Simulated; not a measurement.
# Sc2F2S2La2, r2SCAN: a self-consistent calculation at fixed positions

Program: an electronic-structure code (development build), plane waves with its own PAW datasets. The cell is a known structure type with other elements put in, at an estimated volume. It was generated, and needn't be a real material.

## Input

Lengths are in Å, energies in eV and positions fractional. Keys for the starting density, mixing and convergence are left out.

```yaml
crystal:
  lattice:
    - [4.186746, 0.0, 0.0]
    - [0.0, 4.186746, 0.0]
    - [0.0, 0.0, 9.344197]
  atoms:
    - { symbol: Sc, position: [0.75, 0.25, 0.5] }
    - { symbol: Sc, position: [0.25, 0.75, 0.5] }
    - { symbol: F, position: [0.75, 0.25, 0.0] }
    - { symbol: F, position: [0.25, 0.75, 0.0] }
    - { symbol: S, position: [0.25, 0.25, 0.6929] }
    - { symbol: S, position: [0.75, 0.75, 0.3071] }
    - { symbol: La, position: [0.25, 0.25, 0.1356] }
    - { symbol: La, position: [0.75, 0.75, 0.8644] }
kpoints:
  mp_grid: { grid: [4, 4, 2], shift: [0.0, 0.0, 0.5] }
magnetization:
  spin_polarized: false
scf:
  occupations: { method: fermi_dirac }
  lower_state_search: "off"
hamiltonian:
  pseudopotentials: { kind: paw }
  xc: r2scan
basis:
  ecutwfc: 500
```

## Result

- Free energy: -20254.1867 eV per cell, -2531.7733 eV per atom (its zero depends on the PAW datasets)
- Energy extrapolated to zero smearing: -20254.0763 eV per cell
- Valence electrons: 70
- k-points at the start of the run: 6
- Spin: not polarised

Electrons near each atom are the smooth valence density's integral over a sphere (radii in Å: Sc 1.40, F 0.96, S 1.32, La 1.40). The spheres may overlap, only waves up to 11 Å⁻¹ are summed, and the values aren't ionic charges.

| Atom | Electrons |
|---|---|
| Sc 1 | 9.60 |
| Sc 2 | 9.60 |
| F 3 | 6.79 |
| F 4 | 6.79 |
| S 5 | 5.34 |
| S 6 | 5.34 |
| La 7 | 8.20 |
| La 8 | 8.20 |

Long-wave Fourier components of the smooth valence density, as its integral over the cell times exp(-iG·r), in electrons:

| h k l | d, Å | Re | Im |
|---|---|---|---|
| 0 0 1 | 9.344 | 1.82 | 0.00 |
| 0 0 2 | 4.672 | 21.1 | 0.00 |
| 0 1 1 | 3.821 | -1.69 | 0.00 |
| 0 1 -1 | 3.821 | 1.69 | 0.00 |
| 1 0 1 | 3.821 | -1.69 | 0.00 |
| 1 0 -1 | 3.821 | 1.69 | 0.00 |
| 0 1 2 | 3.118 | -11.8 | 0.00 |
| 0 1 -2 | 3.118 | 11.8 | 0.00 |
| 1 0 2 | 3.118 | -11.8 | 0.00 |
| 1 0 -2 | 3.118 | 11.8 | 0.00 |
| 0 0 3 | 3.115 | -4.11 | 0.00 |
| 1 1 0 | 2.961 | 9.98 | 0.00 |
| 1 -1 0 | 2.961 | -9.98 | 0.00 |
| 1 1 1 | 2.822 | -4.41 | 0.00 |

This state isn't known to be the ground state.
